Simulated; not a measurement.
# CeH2SmS, a composed functional: a self-consistent calculation at fixed positions

Program: an electronic-structure code (development build), plane waves with its own PAW datasets. The cell is a stack of two films. It was generated, and needn't be a real material.

## Input

Lengths are in Å, energies in eV and positions fractional. Keys for the starting density, mixing and convergence are left out.

```yaml
crystal:
  lattice:
    - [4.343091, 0.049921, -0.097557]
    - [2.128313, -3.543413, -0.005776]
    - [-0.175937, -0.089549, 7.349826]
  atoms:
    - { symbol: Ce, position: [0.553459, 0.169189, 0.198961] }
    - { symbol: H, position: [0.873054, 0.506773, 0.314254] }
    - { symbol: H, position: [0.319848, 0.767659, 0.117349] }
    - { symbol: Sm, position: [0.019884, 0.925131, 0.781946] }
    - { symbol: S, position: [0.330361, 0.251746, 0.559103] }
kpoints:
  mp_grid: { grid: [5, 5, 3], shift: [0.0, 0.0, 0.0] }
magnetization:
  spin_polarized: false
scf:
  occupations: { method: methfessel_paxton, width: 0.0479 }
  lower_state_search: "off"
hamiltonian:
  pseudopotentials: { kind: paw }
  xc: { exchange: pbe, correlation: lda }
basis:
  ecutwfc: 420
```

## Result

- Free energy: -15908.3527 eV per cell, -3181.6705 eV per atom (its zero depends on the PAW datasets)
- Energy extrapolated to zero smearing: -15908.3546 eV per cell
- Valence electrons: 36
- k-points at the start of the run: 38
- Spin: not polarised

Electrons near each atom are the smooth valence density's integral over a sphere (radii in Å: Ce 1.40, H 0.66, Sm 1.40, S 1.32). The spheres may overlap, only waves up to 11 Å⁻¹ are summed, and the values aren't ionic charges.

| Atom | Electrons |
|---|---|
| Ce 1 | 9.25 |
| H 2 | 0.64 |
| H 3 | 0.68 |
| Sm 4 | 13.66 |
| S 5 | 5.36 |

Long-wave Fourier components of the smooth valence density, as its integral over the cell times exp(-iG·r), in electrons:

| h k l | d, Å | Re | Im |
|---|---|---|---|
| 0 0 1 | 7.343 | 1.33 | 4.69 |
| 1 0 0 | 3.745 | 2.91 | -2.58 |
| 0 0 2 | 3.671 | -12.1 | -2.41 |
| 1 1 0 | 3.670 | 5.52 | 10.1 |
| 0 1 0 | 3.567 | 10.9 | -3.10 |
| 1 0 -1 | 3.409 | -2.71 | -11.3 |
| 1 1 -1 | 3.319 | 4.45 | -8.06 |
| 1 0 1 | 3.268 | 5.20 | 15.1 |
| 1 1 1 | 3.248 | 5.04 | 9.29 |
| 0 1 1 | 3.238 | -3.89 | 9.43 |
| 0 1 -1 | 3.179 | 9.34 | -3.63 |
| 1 0 -2 | 2.692 | -4.28 | -8.51 |
| 1 1 -2 | 2.631 | -8.83 | -7.72 |
| 0 1 2 | 2.589 | -11.0 | -0.98 |

A later search on this cell and these settings reached a state 2.0 meV per atom lower, so the state above isn't the ground state.
